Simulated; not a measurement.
# O2H2Li2, PBE: a self-consistent calculation at fixed positions

Program: an electronic-structure code (development build), plane waves with its own PAW datasets. The cell is strained, with displaced atoms. It was generated, and needn't be a real material.

## Input

Lengths are in Å, energies in eV and positions fractional. Keys for the starting density, mixing and convergence are left out.

```yaml
crystal:
  lattice:
    - [3.58233, 0.138723, 0.0167]
    - [0.138723, 3.787775, -0.055378]
    - [0.020411, -0.067684, 4.404396]
  atoms:
    - { symbol: O, position: [0.003636, 0.505427, 0.199619] }
    - { symbol: O, position: [0.496716, 0.001551, 0.813215] }
    - { symbol: H, position: [0.996921, 0.496757, 0.400067] }
    - { symbol: H, position: [0.502332, 0.004929, 0.598851] }
    - { symbol: Li, position: [0.991716, 0.000554, 0.003276] }
    - { symbol: Li, position: [0.496637, 0.501473, 0.998333] }
kpoints:
  mp_grid: { grid: [5, 5, 4], shift: [0.0, 0.5, 0.5] }
magnetization:
  spin_polarized: false
scf:
  occupations: { method: cold, width: 0.0107 }
  lower_state_search: "off"
hamiltonian:
  pseudopotentials: { kind: paw }
  xc: pbe
basis:
  ecutwfc: 420
```

## Result

- Free energy: -1580.0672 eV per cell, -263.3445 eV per atom (its zero depends on the PAW datasets)
- Energy extrapolated to zero smearing: -1580.0672 eV per cell
- Valence electrons: 20
- k-points at the start of the run: 50
- Spin: not polarised

Electrons near each atom are the smooth valence density's integral over a sphere (radii in Å: O 0.95, H 0.66, Li 1.40). The spheres may overlap, only waves up to 11 Å⁻¹ are summed, and the values aren't ionic charges.

| Atom | Electrons |
|---|---|
| O 1 | 5.93 |
| O 2 | 5.87 |
| H 3 | 1.31 |
| H 4 | 1.12 |
| Li 5 | 3.37 |
| Li 6 | 3.36 |

Long-wave Fourier components of the smooth valence density, as its integral over the cell times exp(-iG·r), in electrons:

| h k l | d, Å | Re | Im |
|---|---|---|---|
| 0 0 1 | 4.403 | 7.24 | -0.20 |
| 0 1 0 | 3.778 | -0.01 | 0.11 |
| 1 0 0 | 3.575 | 0.01 | -0.14 |
| 0 1 -1 | 2.912 | 0.15 | -9.03 |
| 0 1 1 | 2.825 | 0.52 | 8.92 |
| 1 0 1 | 2.790 | -0.34 | -8.89 |
| 1 0 -1 | 2.760 | -0.32 | 8.78 |
| 1 1 0 | 2.700 | -5.82 | 0.31 |
| 1 -1 0 | 2.504 | -5.30 | -0.02 |
| 1 1 -1 | 2.316 | 1.14 | 0.05 |
| 1 1 1 | 2.288 | 1.58 | 0.24 |
| 1 -1 1 | 2.203 | 1.46 | 0.19 |
| 0 0 2 | 2.201 | -1.86 | 0.40 |
| 1 -1 -1 | 2.151 | 1.35 | -0.01 |

This state isn't known to be the ground state.
